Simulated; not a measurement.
# P2Pb2Tm, a composed functional: a self-consistent calculation at fixed positions

Program: an electronic-structure code (development build), plane waves with its own PAW datasets. The cell is a known structure type with other elements put in, then strained and with its atoms displaced. It was generated, and needn't be a real material.

## Input

Lengths are in Å, energies in eV and positions fractional. Keys for the starting density, mixing and convergence are left out.

```yaml
crystal:
  lattice:
    - [2.278512, 3.8059, 0.015492]
    - [-2.234722, 3.780618, 0.060337]
    - [-0.072022, 0.070311, 7.134004]
  atoms:
    - { symbol: P, position: [0.270796, 0.35087, 0.26086] }
    - { symbol: P, position: [0.655448, 0.720577, 0.800613] }
    - { symbol: Pb, position: [0.326588, 0.313752, 0.593867] }
    - { symbol: Pb, position: [0.669817, 0.673212, 0.401114] }
    - { symbol: Tm, position: [0.943917, 0.081198, 0.971852] }
kpoints:
  mp_grid: { grid: [5, 5, 3], shift: [0.5, 0.5, 0.0] }
magnetization:
  spin_polarized: false
scf:
  occupations: { method: fermi_dirac }
  lower_state_search: "off"
hamiltonian:
  pseudopotentials: { kind: paw }
  xc: { exchange: { rpbe: 0.86, slater: 0.14 }, correlation: pbe }
basis:
  ecutwfc: 420
```

## Result

- Free energy: -38108.0028 eV per cell, -7621.6006 eV per atom (its zero depends on the PAW datasets)
- Energy extrapolated to zero smearing: -38107.8074 eV per cell
- Valence electrons: 61
- k-points at the start of the run: 38
- Spin: not polarised

Electrons near each atom are the smooth valence density's integral over a sphere (radii in Å: P 1.39, Pb 1.40, Tm 1.40). The spheres may overlap, only waves up to 11 Å⁻¹ are summed, and the values aren't ionic charges.

| Atom | Electrons |
|---|---|
| P 1 | 4.65 |
| P 2 | 4.52 |
| Pb 3 | 12.30 |
| Pb 4 | 12.22 |
| Tm 5 | 20.84 |

Long-wave Fourier components of the smooth valence density, as its integral over the cell times exp(-iG·r), in electrons:

| h k l | d, Å | Re | Im |
|---|---|---|---|
| 0 0 1 | 7.132 | 1.67 | 3.24 |
| 1 0 0 | 3.898 | 5.97 | 5.62 |
| 0 1 0 | 3.858 | 5.39 | -8.53 |
| 1 1 0 | 3.792 | 2.67 | -3.40 |
| 0 0 2 | 3.566 | 17.8 | 8.06 |
| 0 1 1 | 3.433 | 26.6 | -2.90 |
| 1 0 -1 | 3.431 | 18.6 | 4.71 |
| 1 0 1 | 3.410 | 25.1 | 8.79 |
| 1 1 1 | 3.377 | 19.9 | -0.17 |
| 0 1 -1 | 3.355 | 14.1 | -10.8 |
| 1 1 -1 | 3.321 | 27.9 | -5.62 |
| 0 1 2 | 2.655 | 1.89 | -3.44 |
| 1 0 -2 | 2.640 | 24.3 | 0.68 |
| 1 1 2 | 2.624 | 23.2 | 2.59 |

This state isn't known to be the ground state.
